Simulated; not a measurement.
# Sr2NBrO2, r2SCAN: a self-consistent calculation at fixed positions

Program: an electronic-structure code (development build), plane waves with its own PAW datasets. The cell is a known structure type with other elements put in, at an estimated volume. It was generated, and needn't be a real material.

## Input

Lengths are in Å, energies in eV and positions fractional. Keys for the starting density, mixing and convergence are left out.

```yaml
crystal:
  lattice:
    - [1.979699, 3.428937, 0.0]
    - [-1.979699, 3.428937, 0.0]
    - [-1.979699, 1.142976, 9.352221]
  atoms:
    - { symbol: Sr, position: [0.7467, 0.5066, 0.2401] }
    - { symbol: Sr, position: [0.2533, 0.4934, 0.7599] }
    - { symbol: "N", position: [0.5, 0.0, 0.5] }
    - { symbol: Br, position: [0.0, 0.0, 0.0] }
    - { symbol: O, position: [0.436, 0.128, 0.308] }
    - { symbol: O, position: [0.564, 0.872, 0.692] }
kpoints:
  mp_grid: { grid: [5, 5, 2], shift: [0.0, 0.5, 0.0] }
magnetization:
  spin_polarized: false
scf:
  occupations: { method: fermi_dirac, width: 0.0115 }
  lower_state_search: "off"
hamiltonian:
  pseudopotentials: { kind: paw }
  xc: r2scan
basis:
  ecutwfc: 500
```

## Result

- Free energy: -11426.7633 eV per cell, -1904.4606 eV per atom (its zero depends on the PAW datasets)
- Energy extrapolated to zero smearing: -11426.7626 eV per cell
- Valence electrons: 44
- k-points at the start of the run: 18
- Spin: not polarised

Electrons near each atom are the smooth valence density's integral over a sphere (radii in Å: Sr 1.40, N 1.02, Br 1.40, O 0.95). The spheres may overlap, only waves up to 11 Å⁻¹ are summed, and the values aren't ionic charges.

| Atom | Electrons |
|---|---|
| Sr 1 | 8.13 |
| Sr 2 | 8.13 |
| N 3 | 4.25 |
| Br 4 | 6.18 |
| O 5 | 5.62 |
| O 6 | 5.62 |

Long-wave Fourier components of the smooth valence density, as its integral over the cell times exp(-iG·r), in electrons:

| h k l | d, Å | Re | Im |
|---|---|---|---|
| 0 0 1 | 9.352 | -1.49 | 0.00 |
| 0 0 2 | 4.676 | -12.6 | 0.00 |
| 1 1 0 | 3.404 | -9.20 | 0.00 |
| 0 1 1 | 3.404 | -9.20 | 0.00 |
| 1 0 0 | 3.404 | -9.20 | 0.00 |
| 1 1 1 | 3.331 | 3.15 | 0.00 |
| 1 0 -1 | 3.331 | 3.15 | 0.00 |
| 0 1 0 | 3.331 | 3.15 | 0.00 |
| 0 0 3 | 3.117 | 6.08 | 0.00 |
| 1 1 -1 | 3.080 | 15.5 | 0.00 |
| 0 1 2 | 3.080 | 15.5 | 0.00 |
| 1 0 1 | 3.080 | 15.5 | 0.00 |
| 1 0 -2 | 2.926 | 2.62 | 0.00 |
| 1 1 2 | 2.926 | 2.62 | 0.00 |

This state isn't known to be the ground state.
